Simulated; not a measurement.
# MnCo, PBE: a self-consistent calculation at fixed positions

Program: an electronic-structure code (development build), plane waves with its own PAW datasets. The cell is a known structure type with other elements put in, at an estimated volume. It was generated, and needn't be a real material.

## Input

Lengths are in Å, energies in eV and positions fractional. Keys for the starting density, mixing and convergence are left out.

```yaml
crystal:
  lattice:
    - [3.52799108, 1.76399554, 1.76399554]
    - [1.76399554, 3.52799108, 1.76399554]
    - [1.76399554, 1.76399554, 3.52799108]
  atoms:
    - { symbol: Mn, position: [0.0, 0.0, 0.0], spin: 4.46, spin_axis: [-0.27644, 0.93838, 0.20743] }
    - { symbol: Co, position: [0.5, 0.5, 0.5], spin: 2.97, spin_axis: [-0.18416, 0.16012, -0.96977] }
kpoints:
  mp_grid: { grid: [8, 8, 8], shift: [0.0, 0.0, 0.0] }
magnetization:
  noncollinear: true
  spin_orbit: false
scf:
  occupations: { method: gaussian, width: 0.2096 }
hamiltonian:
  pseudopotentials: { kind: paw }
  xc: pbe
basis:
  ecutwfc: 420
```

## Result

The moments were held by a constraint that the input above leaves out: spin_locking {"lock_directions": true}.

- Free energy: -9024.7991 eV per cell, -4512.3996 eV per atom (its zero depends on the PAW datasets)
- Energy extrapolated to zero smearing: -9024.7649 eV per cell
- Valence electrons: 32
- k-points at the start of the run: 65
- Spin: spinor wavefunctions
- Total spin moment of the cell: about (-0.3, 0.7, -0.5) μB

Electrons near each atom are the smooth valence density's integral over a sphere (radii in Å: Mn 1.40, Co 1.39). The spheres may overlap, only waves up to 11 Å⁻¹ are summed, and the values aren't ionic charges. The spin moments are the program's own, under a smooth weight round each atom that overlaps its neighbours', so an atom can show some of a neighbour's spin and they needn't add up to the total.

| Atom | Electrons | Spin moment (x, y, z), μB |
|---|---|---|
| Mn 1 | 15.11 | -0.17, 0.56, 0.12 |
| Co 2 | 17.13 | -0.13, 0.13, -0.65 |

Long-wave Fourier components of the smooth valence density, as its integral over the cell times exp(-iG·r), in electrons:

| h k l | d, Å | Re | Im |
|---|---|---|---|
| 1 1 1 | 4.074 | -2.15 | 0.00 |
| 0 0 1 | 2.127 | -2.14 | 0.00 |
| 0 1 0 | 2.127 | -2.14 | 0.00 |
| 1 0 0 | 2.127 | -2.14 | 0.00 |
| 1 0 1 | 2.037 | 17.2 | 0.00 |
| 1 1 0 | 2.037 | 17.2 | 0.00 |
| 0 1 1 | 2.037 | 17.2 | 0.00 |
| 2 2 2 | 2.037 | 17.2 | 0.00 |
| 1 1 2 | 1.764 | 14.9 | 0.00 |
| 1 2 1 | 1.764 | 14.9 | 0.00 |
| 2 1 1 | 1.764 | 14.9 | 0.00 |
| 1 2 2 | 1.619 | -1.95 | 0.00 |
| 2 1 2 | 1.619 | -1.95 | 0.00 |
| 2 2 1 | 1.619 | -1.95 | 0.00 |
